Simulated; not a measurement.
# CF6Zn, PBE: a self-consistent calculation at fixed positions

Program: an electronic-structure code (development build), plane waves with its own PAW datasets. The cell is a known structure type with other elements put in, then strained and with its atoms displaced. It was generated, and needn't be a real material.

## Input

Lengths are in Å, energies in eV and positions fractional. Keys for the starting density, mixing and convergence are left out.

```yaml
crystal:
  lattice:
    - [2.396555, 4.152497, 0.022226]
    - [-2.394354, 4.151226, 0.025793]
    - [-0.003962, -2.742806, 4.292849]
  atoms:
    - { symbol: C, position: [0.481598, 0.482137, 0.486401] }
    - { symbol: F, position: [0.205071, 0.629527, 0.785969] }
    - { symbol: F, position: [0.935452, 0.235101, 0.783781] }
    - { symbol: F, position: [0.662965, 0.88019, 0.747198] }
    - { symbol: F, position: [0.725536, 0.333501, 0.210567] }
    - { symbol: F, position: [0.092353, 0.749126, 0.260183] }
    - { symbol: F, position: [0.396745, 0.049238, 0.233991] }
    - { symbol: Zn, position: [0.988598, 0.999139, 0.019129] }
kpoints:
  mp_grid: { grid: [5, 5, 4], shift: [0.5, 0.5, 0.5] }
magnetization:
  spin_polarized: false
scf:
  occupations: { method: fermi_dirac }
  lower_state_search: "off"
hamiltonian:
  pseudopotentials: { kind: paw }
  xc: pbe
basis:
  ecutwfc: 420
```

## Result

- Free energy: -8405.8800 eV per cell, -1050.7350 eV per atom (its zero depends on the PAW datasets)
- Energy extrapolated to zero smearing: -8405.8114 eV per cell
- Valence electrons: 58
- k-points at the start of the run: 50
- Spin: not polarised

Electrons near each atom are the smooth valence density's integral over a sphere (radii in Å: C 1.06, F 0.96, Zn 1.40). The spheres may overlap, only waves up to 11 Å⁻¹ are summed, and the values aren't ionic charges.

| Atom | Electrons |
|---|---|
| C 1 | 2.77 |
| F 2 | 6.65 |
| F 3 | 6.60 |
| F 4 | 6.69 |
| F 5 | 6.72 |
| F 6 | 6.63 |
| F 7 | 6.61 |
| Zn 8 | 14.49 |

Long-wave Fourier components of the smooth valence density, as its integral over the cell times exp(-iG·r), in electrons:

| h k l | d, Å | Re | Im |
|---|---|---|---|
| 0 0 1 | 4.309 | 11.2 | -1.33 |
| 0 1 0 | 3.958 | 10.4 | 1.26 |
| 1 0 0 | 3.957 | 10.3 | 1.16 |
| 1 1 -1 | 3.939 | 9.23 | 3.47 |
| 1 1 0 | 3.512 | 14.1 | 3.45 |
| 1 0 -1 | 3.485 | 14.2 | -2.24 |
| 0 1 -1 | 3.480 | 13.1 | 0.80 |
| 0 1 1 | 2.558 | 5.27 | -3.88 |
| 1 0 1 | 2.555 | 6.94 | 3.93 |
| 1 1 -2 | 2.536 | 8.47 | -0.90 |
| 2 1 -1 | 2.397 | -8.30 | 1.40 |
| 1 2 -1 | 2.396 | 0.28 | 0.46 |
| 1 -1 0 | 2.396 | -4.96 | 0.95 |
| 1 1 1 | 2.206 | 6.71 | -3.61 |

This state isn't known to be the ground state.
